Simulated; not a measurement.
# NbTe3, PBE with spin-orbit coupling: a self-consistent calculation at fixed positions

Program: an electronic-structure code (development build), plane waves with its own PAW datasets. The cell is a known structure type with other elements put in, at an estimated volume. It was generated, and needn't be a real material.

## Input

Lengths are in Å, energies in eV and positions fractional. Keys for the starting density, mixing and convergence are left out.

```yaml
crystal:
  lattice:
    - [4.82698326, 0.0, 0.0]
    - [0.0, 4.82698326, 0.0]
    - [0.0, 0.0, 4.82698326]
  atoms:
    - { symbol: Nb, position: [0.0, 0.0, 0.0], spin: 1, spin_axis: [-0.99972, -0.00237, -0.02352] }
    - { symbol: Te, position: [0.0, 0.5, 0.5] }
    - { symbol: Te, position: [0.5, 0.0, 0.5] }
    - { symbol: Te, position: [0.5, 0.5, 0.0] }
kpoints:
  mp_grid: { grid: [4, 4, 4], shift: [0.0, 0.0, 0.0] }
magnetization:
  noncollinear: true
  spin_orbit: true
scf:
  occupations: { method: fermi_dirac, width: 0.0296 }
hamiltonian:
  pseudopotentials: { kind: paw_fr }
  xc: pbe
basis:
  ecutwfc: 420
```

## Result

- Free energy: -25498.5900 eV per cell, -6374.6475 eV per atom (its zero depends on the PAW datasets)
- Energy extrapolated to zero smearing: -25498.5826 eV per cell
- Valence electrons: 61
- k-points at the start of the run: 36
- Spin: spinor wavefunctions
- Total spin moment of the cell: about (-2.2, 0.0, 0.0) μB

Electrons near each atom are the smooth valence density's integral over a sphere (radii in Å: Nb 1.40, Te 1.40). The spheres may overlap, only waves up to 11 Å⁻¹ are summed, and the values aren't ionic charges. The spin moments are the program's own, under a smooth weight round each atom that overlaps its neighbours', so an atom can show some of a neighbour's spin and they needn't add up to the total.

| Atom | Electrons | Spin moment (x, y, z), μB |
|---|---|---|
| Nb 1 | 10.93 | -1.53, 0.00, 0.00 |
| Te 2 | 13.97 | 0.06, 0.00, 0.00 |
| Te 3 | 13.97 | 0.06, 0.00, 0.00 |
| Te 4 | 13.97 | 0.06, 0.00, 0.00 |

Long-wave Fourier components of the smooth valence density, as its integral over the cell times exp(-iG·r), in electrons:

| h k l | d, Å | Re | Im |
|---|---|---|---|
| 0 0 1 | 4.827 | -2.90 | 0.00 |
| 0 1 0 | 4.827 | -2.90 | 0.00 |
| 1 0 0 | 4.827 | -2.90 | 0.00 |
| 0 1 1 | 3.413 | -2.76 | 0.00 |
| 0 1 -1 | 3.413 | -2.76 | 0.00 |
| 1 0 1 | 3.413 | -2.76 | 0.00 |
| 1 0 -1 | 3.413 | -2.76 | 0.00 |
| 1 1 0 | 3.413 | -2.76 | 0.00 |
| 1 -1 0 | 3.413 | -2.76 | 0.00 |
| 1 1 1 | 2.787 | 32.4 | 0.00 |
| 1 1 -1 | 2.787 | 32.4 | 0.00 |
| 1 -1 1 | 2.787 | 32.4 | 0.00 |
| 1 -1 -1 | 2.787 | 32.4 | 0.00 |
| 0 0 2 | 2.413 | 27.7 | 0.00 |

This state isn't known to be the ground state.
